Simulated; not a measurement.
# CdN2Br2, PBEsol: a self-consistent calculation at fixed positions

Program: an electronic-structure code (development build), plane waves with its own PAW datasets. The cell is a slab in vacuum. It was generated, and needn't be a real material.

## Input

Lengths are in Å, energies in eV and positions fractional. Keys for the starting density, mixing and convergence are left out.

```yaml
crystal:
  lattice:
    - [6.045366, 0.0, 0.0]
    - [0.176716, 6.170261, 0.0]
    - [0.0, 0.0, 19.2614137]
  atoms:
    - { symbol: Cd, position: [0.004651, 0.01875, 0.44783596] }
    - { symbol: "N", position: [0.235002, 0.74855, 0.44129679] }
    - { symbol: "N", position: [0.735035, 0.247165, 0.44143433] }
    - { symbol: Br, position: [0.223719, 0.231293, 0.55617544] }
    - { symbol: Br, position: [0.771338, 0.772861, 0.55870321] }
kpoints:
  mp_grid: { grid: [3, 3, 1], shift: [0.0, 0.5, 0.0] }
magnetization:
  spin_polarized: false
scf:
  occupations: { method: fermi_dirac, width: 0.1254 }
  lower_state_search: "off"
hamiltonian:
  pseudopotentials: { kind: paw }
  xc: pbesol
efield:
  axis: 3
  dipole_correction: true
basis:
  ecutwfc: 420
```

## Result

- Free energy: -14401.0366 eV per cell, -2880.2073 eV per atom (its zero depends on the PAW datasets)
- Energy extrapolated to zero smearing: -14400.6354 eV per cell
- Valence electrons: 44
- k-points at the start of the run: 5
- Spin: not polarised

Electrons near each atom are the smooth valence density's integral over a sphere (radii in Å: Cd 1.40, N 1.02, Br 1.40). The spheres may overlap, only waves up to 11 Å⁻¹ are summed, and the values aren't ionic charges.

| Atom | Electrons |
|---|---|
| Cd 1 | 18.75 |
| N 2 | 4.16 |
| N 3 | 4.17 |
| Br 4 | 5.80 |
| Br 5 | 5.77 |

Long-wave Fourier components of the smooth valence density, as its integral over the cell times exp(-iG·r), in electrons:

| h k l | d, Å | Re | Im |
|---|---|---|---|
| 0 0 1 | 19.261 | -40.8 | -5.03 |
| 0 0 2 | 9.631 | 31.9 | 9.51 |
| 0 0 3 | 6.420 | -19.5 | -12.9 |
| 0 1 0 | 6.170 | 19.1 | -2.10 |
| 1 0 0 | 6.043 | 19.3 | -0.49 |
| 0 1 1 | 5.876 | -18.6 | -3.05 |
| 0 1 -1 | 5.876 | -17.1 | 7.05 |
| 1 0 1 | 5.766 | -18.3 | -4.50 |
| 1 0 -1 | 5.766 | -17.8 | 5.48 |
| 0 1 2 | 5.195 | 15.7 | 7.63 |
| 0 1 -2 | 5.195 | 13.1 | -11.1 |
| 1 0 2 | 5.119 | 15.0 | 8.76 |
| 1 0 -2 | 5.119 | 14.1 | -9.72 |
| 0 0 4 | 4.815 | 6.50 | 14.8 |

This state isn't known to be the ground state.
